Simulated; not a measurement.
# Ta2Te8, a composed functional: a self-consistent calculation at fixed positions

Program: an electronic-structure code (development build), plane waves with its own PAW datasets. The cell is strained, with displaced atoms. It was generated, and needn't be a real material.

## Input

Lengths are in Å, energies in eV and positions fractional. Keys for the starting density, mixing and convergence are left out.

```yaml
crystal:
  lattice:
    - [6.679818, 0.015526, 0.006262]
    - [0.015526, 6.674731, -0.008285]
    - [0.006546, -0.00866, 6.920785]
  atoms:
    - { symbol: Ta, position: [0.002027, 0.002369, 0.225558] }
    - { symbol: Ta, position: [0.005304, 0.997336, 0.719786] }
    - { symbol: Te, position: [0.149805, 0.333388, 0.98825] }
    - { symbol: Te, position: [0.684839, 0.135639, 0.992596] }
    - { symbol: Te, position: [0.856722, 0.677502, 0.998297] }
    - { symbol: Te, position: [0.334366, 0.854036, 0.993126] }
    - { symbol: Te, position: [0.857641, 0.325389, 0.492563] }
    - { symbol: Te, position: [0.331333, 0.139997, 0.497027] }
    - { symbol: Te, position: [0.145825, 0.679012, 0.498257] }
    - { symbol: Te, position: [0.663474, 0.861552, 0.499018] }
kpoints:
  mp_grid: { grid: [2, 2, 2], shift: [0, 0, 0] }
magnetization:
  spin_polarized: false
scf:
  occupations: { method: fermi_dirac }
hamiltonian:
  pseudopotentials: { kind: paw }
  xc:
    exchange: pbe
    correlation: pbe
    exx: { coeff: 0.11, omega: 0.206 }
basis:
  ecutwfc: 420
```

## Result

The hybrid ran on the mesh above. Its free energy and density were then corrected to a 3×3×3 mesh, by adding the change that a PBE run showed between the two meshes.

- Free energy: -75722.2532 eV per cell, -7572.2253 eV per atom (its zero depends on the PAW datasets)
- Valence electrons: 154
- k-points at the start of the run: 8
- Spin: not polarised

Electrons near each atom are the smooth valence density's integral over a sphere (radii in Å: Ta 1.40, Te 1.40). The spheres may overlap, only waves up to 11 Å⁻¹ are summed, and the values aren't ionic charges.

| Atom | Electrons |
|---|---|
| Ta 1 | 10.98 |
| Ta 2 | 11.01 |
| Te 3 | 14.03 |
| Te 4 | 14.07 |
| Te 5 | 14.05 |
| Te 6 | 14.04 |
| Te 7 | 14.05 |
| Te 8 | 14.08 |
| Te 9 | 14.07 |
| Te 10 | 14.05 |

Long-wave Fourier components of the smooth valence density, as its integral over the cell times exp(-iG·r), in electrons:

| h k l | d, Å | Re | Im |
|---|---|---|---|
| 0 0 1 | 6.921 | -0.45 | 1.23 |
| 1 0 0 | 6.680 | 29.6 | -0.52 |
| 0 1 0 | 6.675 | 32.2 | 1.14 |
| 1 0 1 | 4.811 | 1.61 | 0.58 |
| 0 1 -1 | 4.810 | -1.08 | 0.54 |
| 1 0 -1 | 4.802 | -0.35 | 1.05 |
| 0 1 1 | 4.798 | -1.34 | 1.07 |
| 1 1 0 | 4.732 | -9.32 | 0.09 |
| 1 -1 0 | 4.710 | -10.7 | 2.07 |
| 1 1 -1 | 3.907 | -0.47 | 2.02 |
| 1 1 1 | 3.906 | -1.37 | 0.87 |
| 1 -1 1 | 3.900 | 1.23 | 2.03 |
| 1 -1 -1 | 3.889 | 1.96 | 2.24 |
| 0 0 2 | 3.460 | 69.1 | 0.21 |

This state isn't known to be the ground state.
